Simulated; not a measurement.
# Se4I4As4, a composed functional: a self-consistent calculation at fixed positions

Program: an electronic-structure code (development build), plane waves with its own PAW datasets. The cell is disordered. It was generated, and needn't be a real material.

## Input

Lengths are in Å, energies in eV and positions fractional. Keys for the starting density, mixing and convergence are left out.

```yaml
crystal:
  lattice:
    - [7.428921, 0.192811, 0.911465]
    - [-0.633428, 7.303736, 0.273932]
    - [-0.395008, 0.056926, 7.539859]
  atoms:
    - { symbol: Se, position: [0.11234, 0.55598, 0.869311] }
    - { symbol: Se, position: [0.839575, 0.327177, 0.180621] }
    - { symbol: Se, position: [0.89632, 0.307634, 0.614277] }
    - { symbol: Se, position: [0.062212, 0.920796, 0.610771] }
    - { symbol: I, position: [0.255128, 0.240506, 0.336711] }
    - { symbol: I, position: [0.11071, 0.665549, 0.287618] }
    - { symbol: I, position: [0.66441, 0.894546, 0.807323] }
    - { symbol: I, position: [0.247634, 0.996563, 0.969111] }
    - { symbol: As, position: [0.437852, 0.339347, 0.707953] }
    - { symbol: As, position: [0.682256, 0.629758, 0.46174] }
    - { symbol: As, position: [0.505774, 0.561744, 0.096842] }
    - { symbol: As, position: [0.582088, 0.971394, 0.234105] }
kpoints:
  mp_grid: { grid: [3, 3, 3], shift: [0.0, 0.0, 0.5] }
magnetization:
  spin_polarized: false
scf:
  occupations: { method: fermi_dirac }
  lower_state_search: "off"
hamiltonian:
  pseudopotentials: { kind: paw }
  xc: { exchange: b88, correlation: none }
basis:
  ecutwfc: 420
```

## Result

- Free energy: -70851.5006 eV per cell, -5904.2917 eV per atom (its zero depends on the PAW datasets)
- Energy extrapolated to zero smearing: -70851.2961 eV per cell
- Valence electrons: 192
- k-points at the start of the run: 14
- Spin: not polarised

Electrons near each atom are the smooth valence density's integral over a sphere (radii in Å: Se 1.40, I 1.40, As 1.40). The spheres may overlap, only waves up to 11 Å⁻¹ are summed, and the values aren't ionic charges.

| Atom | Electrons |
|---|---|
| Se 1 | 14.56 |
| Se 2 | 14.58 |
| Se 3 | 14.57 |
| Se 4 | 14.57 |
| I 5 | 14.92 |
| I 6 | 14.97 |
| I 7 | 14.94 |
| I 8 | 14.96 |
| As 9 | 13.42 |
| As 10 | 13.48 |
| As 11 | 13.45 |
| As 12 | 13.46 |

Long-wave Fourier components of the smooth valence density, as its integral over the cell times exp(-iG·r), in electrons:

| h k l | d, Å | Re | Im |
|---|---|---|---|
| 0 0 1 | 7.521 | -1.55 | -5.57 |
| 1 0 0 | 7.456 | 4.19 | -6.42 |
| 0 1 0 | 7.314 | -8.47 | -1.07 |
| 1 0 1 | 5.499 | -16.2 | -4.78 |
| 0 1 1 | 5.389 | 2.65 | 18.4 |
| 1 -1 0 | 5.383 | -2.73 | -2.63 |
| 1 0 -1 | 5.112 | -15.5 | -20.4 |
| 0 1 -1 | 5.109 | 4.33 | -1.39 |
| 1 1 0 | 5.074 | -9.25 | -7.47 |
| 1 -1 1 | 4.405 | -19.8 | 21.9 |
| 1 1 1 | 4.386 | -14.2 | 7.54 |
| 1 -1 -1 | 4.350 | -20.9 | -3.29 |
| 1 1 -1 | 4.047 | 13.4 | -4.24 |
| 0 0 2 | 3.761 | -25.8 | -6.21 |

This state isn't known to be the ground state.
